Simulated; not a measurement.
# Ba2O6Cr2, PBEsol: a self-consistent calculation at fixed positions

Program: an electronic-structure code (development build), plane waves with its own PAW datasets. The cell is a known structure type with other elements put in, at an estimated volume. It was generated, and needn't be a real material.

## Input

Lengths are in Å, energies in eV and positions fractional. Keys for the starting density, mixing and convergence are left out.

```yaml
crystal:
  lattice:
    - [5.64662399, 0.0, 0.0]
    - [-2.82331249, 4.89012149, 0.0]
    - [0.0, 0.0, 4.76601306]
  atoms:
    - { symbol: Ba, position: [0.3333, 0.6667, 0.75] }
    - { symbol: Ba, position: [0.6666, 0.3333, 0.25] }
    - { symbol: O, position: [0.158, 0.316, 0.25] }
    - { symbol: O, position: [0.842, 0.158, 0.75] }
    - { symbol: O, position: [0.684, 0.842, 0.25] }
    - { symbol: O, position: [0.842, 0.684, 0.75] }
    - { symbol: O, position: [0.158, 0.842, 0.25] }
    - { symbol: O, position: [0.316, 0.158, 0.75] }
    - { symbol: Cr, position: [0.0, 0.0, 0.0] }
    - { symbol: Cr, position: [0.0, 0.0, 0.5] }
kpoints:
  mp_grid: { grid: [4, 4, 4], shift: [0.0, 0.0, 0.0] }
magnetization:
  spin_polarized: false
scf:
  occupations: { method: fermi_dirac }
  lower_state_search: "off"
hamiltonian:
  pseudopotentials: { kind: paw }
  xc: pbesol
basis:
  ecutwfc: 420
```

## Result

- Free energy: -21796.9829 eV per cell, -2179.6983 eV per atom (its zero depends on the PAW datasets)
- Energy extrapolated to zero smearing: -21796.8156 eV per cell
- Valence electrons: 84
- k-points at the start of the run: 21
- Spin: not polarised

Electrons near each atom are the smooth valence density's integral over a sphere (radii in Å: Ba 1.40, O 0.95, Cr 1.40). The spheres may overlap, only waves up to 11 Å⁻¹ are summed, and the values aren't ionic charges.

| Atom | Electrons |
|---|---|
| Ba 1 | 7.37 |
| Ba 2 | 7.37 |
| O 3 | 5.64 |
| O 4 | 5.64 |
| O 5 | 5.64 |
| O 6 | 5.64 |
| O 7 | 5.64 |
| O 8 | 5.64 |
| Cr 9 | 14.72 |
| Cr 10 | 14.72 |

Long-wave Fourier components of the smooth valence density, as its integral over the cell times exp(-iG·r), in electrons:

| h k l | d, Å | Re | Im |
|---|---|---|---|
| 0 1 0 | 4.890 | 24.4 | 0.00 |
| 1 0 0 | 4.890 | 24.4 | 0.00 |
| 1 -1 0 | 4.890 | 24.4 | 0.00 |
| 0 1 1 | 3.413 | -0.03 | 0.00 |
| 0 1 -1 | 3.413 | 0.03 | 0.00 |
| 1 0 1 | 3.413 | 0.03 | 0.00 |
| 1 0 -1 | 3.413 | -0.03 | 0.00 |
| 1 -1 1 | 3.413 | -0.03 | 0.00 |
| 1 -1 -1 | 3.413 | 0.03 | 0.00 |
| 1 1 0 | 2.823 | 15.5 | 0.00 |
| 1 -2 0 | 2.823 | 15.5 | 0.00 |
| 2 -1 0 | 2.823 | 15.5 | 0.00 |
| 0 2 0 | 2.445 | 2.53 | 0.00 |
| 2 0 0 | 2.445 | 2.54 | 0.00 |

This state isn't known to be the ground state.
